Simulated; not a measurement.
# B2Rh3Lu, PBE with spin-orbit coupling: a self-consistent calculation at fixed positions

Program: an electronic-structure code (development build), plane waves with its own PAW datasets. The cell is a known structure type with other elements put in, at an estimated volume. It was generated, and needn't be a real material.

## Input

Lengths are in Å, energies in eV and positions fractional. Keys for the starting density, mixing and convergence are left out.

```yaml
crystal:
  lattice:
    - [5.495013, 0.0, 0.0]
    - [-2.747506, 4.758822, 0.0]
    - [0.0, 0.0, 3.086475]
  atoms:
    - { symbol: B, position: [0.3333, 0.6667, 0.0] }
    - { symbol: B, position: [0.6666, 0.3333, 0.0] }
    - { symbol: Rh, position: [0.5, 0.0, 0.5] }
    - { symbol: Rh, position: [0.5, 0.5, 0.5] }
    - { symbol: Rh, position: [0.0, 0.5, 0.5] }
    - { symbol: Lu, position: [0.0, 0.0, 0.0] }
kpoints:
  mp_grid: { grid: [4, 4, 6], shift: [0.0, 0.0, 0.0] }
magnetization:
  noncollinear: true
  spin_orbit: true
scf:
  occupations: { method: methfessel_paxton, width: 0.1592 }
hamiltonian:
  pseudopotentials: { kind: paw_fr }
  xc: pbe
basis:
  ecutwfc: 420
```

## Result

- Free energy: -34279.6180 eV per cell, -5713.2697 eV per atom (its zero depends on the PAW datasets)
- Energy extrapolated to zero smearing: -34279.6193 eV per cell
- Valence electrons: 82
- k-points at the start of the run: 28
- Spin: spinor wavefunctions, with every site's spin moment under 0.01 μB

Electrons near each atom are the smooth valence density's integral over a sphere (radii in Å: B 1.15, Rh 1.40, Lu 1.40). The spheres may overlap, only waves up to 11 Å⁻¹ are summed, and the values aren't ionic charges.

| Atom | Electrons |
|---|---|
| B 1 | 2.96 |
| B 2 | 2.96 |
| Rh 3 | 16.59 |
| Rh 4 | 16.59 |
| Rh 5 | 16.59 |
| Lu 6 | 22.85 |

Long-wave Fourier components of the smooth valence density, as its integral over the cell times exp(-iG·r), in electrons:

| h k l | d, Å | Re | Im |
|---|---|---|---|
| 0 1 0 | 4.759 | 4.83 | 0.00 |
| 1 -1 0 | 4.759 | 4.83 | 0.00 |
| 1 0 0 | 4.759 | 4.83 | 0.00 |
| 0 0 1 | 3.087 | -12.6 | 0.00 |
| 1 1 0 | 2.748 | 8.50 | 0.00 |
| 1 -2 0 | 2.748 | 8.50 | 0.00 |
| 2 -1 0 | 2.748 | 8.50 | 0.00 |
| 0 1 1 | 2.590 | 23.9 | 0.00 |
| 0 1 -1 | 2.590 | 23.9 | 0.00 |
| 1 0 1 | 2.590 | 23.9 | 0.00 |
| 1 0 -1 | 2.590 | 23.9 | 0.00 |
| 1 -1 1 | 2.590 | 23.9 | 0.00 |
| 1 -1 -1 | 2.590 | 23.9 | 0.00 |
| 0 2 0 | 2.379 | 39.1 | 0.00 |

This state isn't known to be the ground state.
